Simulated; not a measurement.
# S9, a composed functional: a self-consistent calculation at fixed positions

Program: an electronic-structure code (development build), plane waves with its own PAW datasets. The cell matches entry 9014401 of the Crystallography Open Database, at 1.044 times its volume per atom.

## Input

Lengths are in Å, energies in eV and positions fractional. Keys for the starting density, mixing and convergence are left out.

```yaml
crystal:
  lattice:
    - [7.19114406, 0.0, 0.0]
    - [-3.59557203, 6.22771313, 0.0]
    - [0.0, 0.0, 4.36394126]
  atoms:
    - { symbol: S, position: [0.7727, 0.3067, 0.6105] }
    - { symbol: S, position: [0.6933, 0.466, 0.27717] }
    - { symbol: S, position: [0.534, 0.2273, 0.94383] }
    - { symbol: S, position: [0.3067, 0.7727, 0.3895] }
    - { symbol: S, position: [0.466, 0.6933, 0.72283] }
    - { symbol: S, position: [0.2273, 0.534, 0.05617] }
    - { symbol: S, position: [0.8755, 0.0, 0.16667] }
    - { symbol: S, position: [0.0, 0.8755, 0.83334] }
    - { symbol: S, position: [0.1245, 0.1245, 0.5] }
kpoints:
  mp_grid: { grid: [3, 3, 4], shift: [0.0, 0.0, 0.0] }
magnetization:
  spin_polarized: false
scf:
  occupations: { method: fermi_dirac }
  lower_state_search: "off"
hamiltonian:
  pseudopotentials: { kind: paw }
  xc: { exchange: b88, correlation: none }
basis:
  ecutwfc: 420
```

## Result

- Free energy: -7993.0877 eV per cell, -888.1209 eV per atom (its zero depends on the PAW datasets)
- Energy extrapolated to zero smearing: -7993.0876 eV per cell
- Valence electrons: 54
- k-points at the start of the run: 10
- Spin: not polarised

Electrons near each atom are the smooth valence density's integral over a sphere (radii in Å: S 1.32). The spheres may overlap, only waves up to 11 Å⁻¹ are summed, and the values aren't ionic charges.

| Atom | Electrons |
|---|---|
| S 1 | 5.43 |
| S 2 | 5.43 |
| S 3 | 5.43 |
| S 4 | 5.43 |
| S 5 | 5.43 |
| S 6 | 5.43 |
| S 7 | 5.38 |
| S 8 | 5.38 |
| S 9 | 5.38 |

Long-wave Fourier components of the smooth valence density, as its integral over the cell times exp(-iG·r), in electrons:

| h k l | d, Å | Re | Im |
|---|---|---|---|
| 0 1 0 | 6.228 | 0.22 | 0.00 |
| 1 0 0 | 6.228 | 0.22 | 0.00 |
| 1 -1 0 | 6.228 | 0.22 | 0.00 |
| 2 -1 0 | 3.596 | 14.3 | 0.69 |
| 1 1 0 | 3.596 | 14.3 | -0.69 |
| 1 -2 0 | 3.596 | 14.3 | -0.69 |
| 0 1 1 | 3.574 | -1.05 | 1.82 |
| 0 1 -1 | 3.574 | -0.46 | -0.79 |
| 1 0 1 | 3.574 | -0.46 | -0.79 |
| 1 0 -1 | 3.574 | -1.05 | 1.82 |
| 1 -1 1 | 3.574 | 2.10 | 0.00 |
| 1 -1 -1 | 3.574 | 0.92 | 0.00 |
| 0 2 0 | 3.114 | -1.49 | 0.00 |
| 2 0 0 | 3.114 | -1.49 | 0.00 |

This state isn't known to be the ground state.
